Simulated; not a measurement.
# Rh2La2In4, PBEsol with spin-orbit coupling: a self-consistent calculation at fixed positions

Program: an electronic-structure code (development build), plane waves with its own PAW datasets. The cell matches entry 7222787 of the Crystallography Open Database, at 0.973 times its volume per atom.

## Input

Lengths are in Å, energies in eV and positions fractional. Keys for the starting density, mixing and convergence are left out.

```yaml
crystal:
  lattice:
    - [4.440764, 0.0, 0.0]
    - [2.220382, -5.081315, 0.0]
    - [0.0, 0.0, -7.877847]
  atoms:
    - { symbol: Rh, position: [0.78927, 0.42146, 0.75], spin: 1, spin_axis: [0.0, 0.0, -1.0] }
    - { symbol: Rh, position: [0.21073, 0.57854, 0.25], spin: 1, spin_axis: [0.0, 0.0, -1.0] }
    - { symbol: La, position: [0.06437, 0.87126, 0.75] }
    - { symbol: La, position: [0.93563, 0.12874, 0.25] }
    - { symbol: In, position: [0.35174, 0.29652, 0.94903] }
    - { symbol: In, position: [0.64826, 0.70348, 0.44903] }
    - { symbol: In, position: [0.64826, 0.70348, 0.05097] }
    - { symbol: In, position: [0.35174, 0.29652, 0.55097] }
kpoints:
  mp_grid: { grid: [5, 4, 3], shift: [0.5, 0.5, 0.5] }
magnetization:
  noncollinear: true
  spin_orbit: true
scf:
  occupations: { method: cold, width: 0.0107 }
hamiltonian:
  pseudopotentials: { kind: paw_fr }
  xc: pbesol
basis:
  ecutwfc: 420
```

## Result

- Free energy: -47128.5006 eV per cell, -5891.0626 eV per atom (its zero depends on the PAW datasets)
- Energy extrapolated to zero smearing: -47128.5006 eV per cell
- Valence electrons: 108
- k-points at the start of the run: 20
- Spin: spinor wavefunctions, with every site's spin moment under 0.01 μB

Electrons near each atom are the smooth valence density's integral over a sphere (radii in Å: Rh 1.40, La 1.40, In 1.40). The spheres may overlap, only waves up to 11 Å⁻¹ are summed, and the values aren't ionic charges.

| Atom | Electrons |
|---|---|
| Rh 1 | 16.36 |
| Rh 2 | 16.36 |
| La 3 | 8.29 |
| La 4 | 8.29 |
| In 5 | 11.62 |
| In 6 | 11.62 |
| In 7 | 11.62 |
| In 8 | 11.62 |

Long-wave Fourier components of the smooth valence density, as its integral over the cell times exp(-iG·r), in electrons:

| h k l | d, Å | Re | Im |
|---|---|---|---|
| 0 1 0 | 5.081 | -27.3 | 0.00 |
| 0 1 1 | 4.270 | 15.2 | 0.00 |
| 0 1 -1 | 4.270 | -15.2 | 0.00 |
| 1 0 0 | 4.069 | -4.95 | 0.00 |
| 1 1 0 | 4.069 | -4.94 | 0.00 |
| 0 0 2 | 3.939 | -8.01 | 0.00 |
| 1 0 1 | 3.615 | -10.9 | 0.00 |
| 1 0 -1 | 3.615 | 10.9 | 0.00 |
| 1 1 1 | 3.615 | 10.9 | 0.00 |
| 1 1 -1 | 3.615 | -10.9 | 0.00 |
| 0 1 2 | 3.113 | 6.49 | 0.00 |
| 0 1 -2 | 3.113 | 6.49 | 0.00 |
| 1 0 2 | 2.830 | -25.3 | 0.00 |
| 1 0 -2 | 2.830 | -25.3 | 0.00 |

This state isn't known to be the ground state.
